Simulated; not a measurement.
# C2Rb2Pd, r2SCAN: a self-consistent calculation at fixed positions

Program: an electronic-structure code (development build), plane waves with its own PAW datasets. The cell is disordered. It was generated, and needn't be a real material.

## Input

Lengths are in Å, energies in eV and positions fractional. Keys for the starting density, mixing and convergence are left out.

```yaml
crystal:
  lattice:
    - [5.825885, -0.28285, -0.322352]
    - [0.13327, 4.829411, -0.13123]
    - [0.932905, 0.348558, 4.878518]
  atoms:
    - { symbol: C, position: [0.160057, 0.45354, 0.341293] }
    - { symbol: C, position: [0.896071, 0.211788, 0.066545] }
    - { symbol: Rb, position: [0.16195, 0.757483, 0.825864] }
    - { symbol: Rb, position: [0.622044, 0.723569, 0.269733] }
    - { symbol: Pd, position: [0.830261, 0.217931, 0.601247] }
kpoints:
  mp_grid: { grid: [3, 4, 4], shift: [0.5, 0.5, 0.5] }
magnetization:
  spin_polarized: false
scf:
  occupations: { method: fermi_dirac }
  lower_state_search: "off"
hamiltonian:
  pseudopotentials: { kind: paw }
  xc: r2scan
basis:
  ecutwfc: 500
```

## Result

- Free energy: -14035.6341 eV per cell, -2807.1268 eV per atom (its zero depends on the PAW datasets)
- Energy extrapolated to zero smearing: -14035.5960 eV per cell
- Valence electrons: 44
- k-points at the start of the run: 24
- Spin: not polarised

Electrons near each atom are the smooth valence density's integral over a sphere (radii in Å: C 1.06, Rb 1.40, Pd 1.40). The spheres may overlap, only waves up to 11 Å⁻¹ are summed, and the values aren't ionic charges.

| Atom | Electrons |
|---|---|
| C 1 | 3.11 |
| C 2 | 3.14 |
| Rb 3 | 7.51 |
| Rb 4 | 7.50 |
| Pd 5 | 17.04 |

Long-wave Fourier components of the smooth valence density, as its integral over the cell times exp(-iG·r), in electrons:

| h k l | d, Å | Re | Im |
|---|---|---|---|
| 1 0 0 | 5.791 | 11.1 | 12.0 |
| 0 0 1 | 4.931 | -8.82 | 4.12 |
| 0 1 0 | 4.826 | -0.16 | -6.40 |
| 1 0 1 | 4.022 | -2.82 | -1.09 |
| 1 -1 0 | 3.755 | -12.2 | 14.1 |
| 1 1 0 | 3.661 | 14.5 | -5.56 |
| 0 1 1 | 3.541 | 6.51 | 14.4 |
| 1 0 -1 | 3.533 | -1.46 | -16.6 |
| 0 1 -1 | 3.363 | -6.17 | 5.41 |
| 1 1 1 | 3.127 | -7.13 | 15.6 |
| 1 -1 1 | 3.054 | 7.48 | -17.8 |
| 1 -1 -1 | 2.925 | 1.99 | 3.93 |
| 2 0 0 | 2.895 | -8.16 | 2.20 |
| 1 1 -1 | 2.782 | -2.40 | -9.89 |

This state isn't known to be the ground state.
